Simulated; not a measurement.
# NbP, a composed functional: a self-consistent calculation at fixed positions

Program: an electronic-structure code (development build), plane waves with its own PAW datasets. The cell is a known structure type with other elements put in, at an estimated volume. It was generated, and needn't be a real material.

## Input

Lengths are in Å, energies in eV and positions fractional. Keys for the starting density, mixing and convergence are left out.

```yaml
crystal:
  lattice:
    - [0.0, 2.72075694, 2.72075694]
    - [2.72075694, 0.0, 2.72075694]
    - [2.72075694, 2.72075694, 0.0]
  atoms:
    - { symbol: Nb, position: [0.0, 0.0, 0.0] }
    - { symbol: P, position: [0.25, 0.25, 0.25] }
kpoints:
  mp_grid: { grid: [6, 6, 6], shift: [0.0, 0.0, 0.0] }
magnetization:
  spin_polarized: false
scf:
  occupations: { method: fermi_dirac }
  lower_state_search: "off"
hamiltonian:
  pseudopotentials: { kind: paw }
  xc:
    exchange: { pbe: { weight: 1.0, kappa: 0.568, mu: 0.2297 } }
    correlation: { pbe: { weight: 1.0, beta: 0.0507 } }
basis:
  ecutwfc: 420
```

## Result

- Free energy: -5315.6452 eV per cell, -2657.8226 eV per atom (its zero depends on the PAW datasets)
- Energy extrapolated to zero smearing: -5315.6114 eV per cell
- Valence electrons: 18
- k-points at the start of the run: 16
- Spin: not polarised

Electrons near each atom are the smooth valence density's integral over a sphere (radii in Å: Nb 1.40, P 1.39). The spheres may overlap, only waves up to 11 Å⁻¹ are summed, and the values aren't ionic charges.

| Atom | Electrons |
|---|---|
| Nb 1 | 11.59 |
| P 2 | 5.20 |

Long-wave Fourier components of the smooth valence density, as its integral over the cell times exp(-iG·r), in electrons:

| h k l | d, Å | Re | Im |
|---|---|---|---|
| 0 1 0 | 3.142 | 7.09 | -2.02 |
| 1 0 0 | 3.142 | 7.09 | -2.02 |
| 1 1 1 | 3.142 | 7.09 | 2.02 |
| 0 0 1 | 3.142 | 7.09 | -2.02 |
| 0 1 1 | 2.721 | 4.59 | 0.00 |
| 1 0 1 | 2.721 | 4.59 | 0.00 |
| 1 1 0 | 2.721 | 4.59 | 0.00 |
| 1 -1 0 | 1.924 | 3.72 | 0.00 |
| 0 1 -1 | 1.924 | 3.72 | 0.00 |
| 1 0 -1 | 1.924 | 3.72 | 0.00 |
| 1 1 2 | 1.924 | 3.72 | 0.00 |
| 1 2 1 | 1.924 | 3.72 | 0.00 |
| 2 1 1 | 1.924 | 3.72 | 0.00 |
| 0 2 1 | 1.641 | 2.34 | -0.14 |

This state isn't known to be the ground state.
